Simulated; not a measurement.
# Zn2, PBE: a self-consistent calculation at fixed positions

Program: an electronic-structure code (development build), plane waves with its own PAW datasets. The cell is a known structure type with other elements put in, at an estimated volume. It was generated, and needn't be a real material.

## Input

Lengths are in Å, energies in eV and positions fractional. Keys for the starting density, mixing and convergence are left out.

```yaml
crystal:
  lattice:
    - [1.481869, 2.566671, 0.0]
    - [-1.481869, 2.566671, 0.0]
    - [0.0, 0.0, 4.653137]
  atoms:
    - { symbol: Zn, position: [0.33333, 0.33334, 0.25] }
    - { symbol: Zn, position: [0.66666, 0.66667, 0.75] }
kpoints:
  mp_grid: { grid: [7, 7, 4], shift: [0.0, 0.0, 0.0] }
magnetization:
  spin_polarized: false
scf:
  occupations: { method: fermi_dirac }
  lower_state_search: "off"
hamiltonian:
  pseudopotentials: { kind: paw }
  xc: pbe
basis:
  ecutwfc: 420
```

## Result

- Free energy: -6637.9040 eV per cell, -3318.9520 eV per atom (its zero depends on the PAW datasets)
- Energy extrapolated to zero smearing: -6637.8938 eV per cell
- Valence electrons: 24
- k-points at the start of the run: 24
- Spin: not polarised

Electrons near each atom are the smooth valence density's integral over a sphere (radii in Å: Zn 1.40). The spheres may overlap, only waves up to 11 Å⁻¹ are summed, and the values aren't ionic charges.

| Atom | Electrons |
|---|---|
| Zn 1 | 11.01 |
| Zn 2 | 11.01 |

Long-wave Fourier components of the smooth valence density, as its integral over the cell times exp(-iG·r), in electrons:

| h k l | d, Å | Re | Im |
|---|---|---|---|
| 0 1 0 | 2.567 | -7.65 | 0.00 |
| 1 0 0 | 2.567 | -7.65 | 0.00 |
| 1 1 0 | 2.567 | -7.65 | 0.00 |
| 0 0 2 | 2.327 | -14.3 | 0.00 |
| 0 1 1 | 2.247 | -12.1 | 0.00 |
| 0 1 -1 | 2.247 | 12.1 | 0.00 |
| 1 0 1 | 2.247 | -12.1 | 0.00 |
| 1 0 -1 | 2.247 | 12.1 | 0.00 |
| 1 1 1 | 2.247 | 12.1 | 0.00 |
| 1 1 -1 | 2.247 | -12.1 | 0.00 |
| 0 1 2 | 1.724 | 5.62 | 0.00 |
| 0 1 -2 | 1.724 | 5.62 | 0.00 |
| 1 0 2 | 1.724 | 5.62 | 0.00 |
| 1 0 -2 | 1.724 | 5.62 | 0.00 |

This state isn't known to be the ground state.
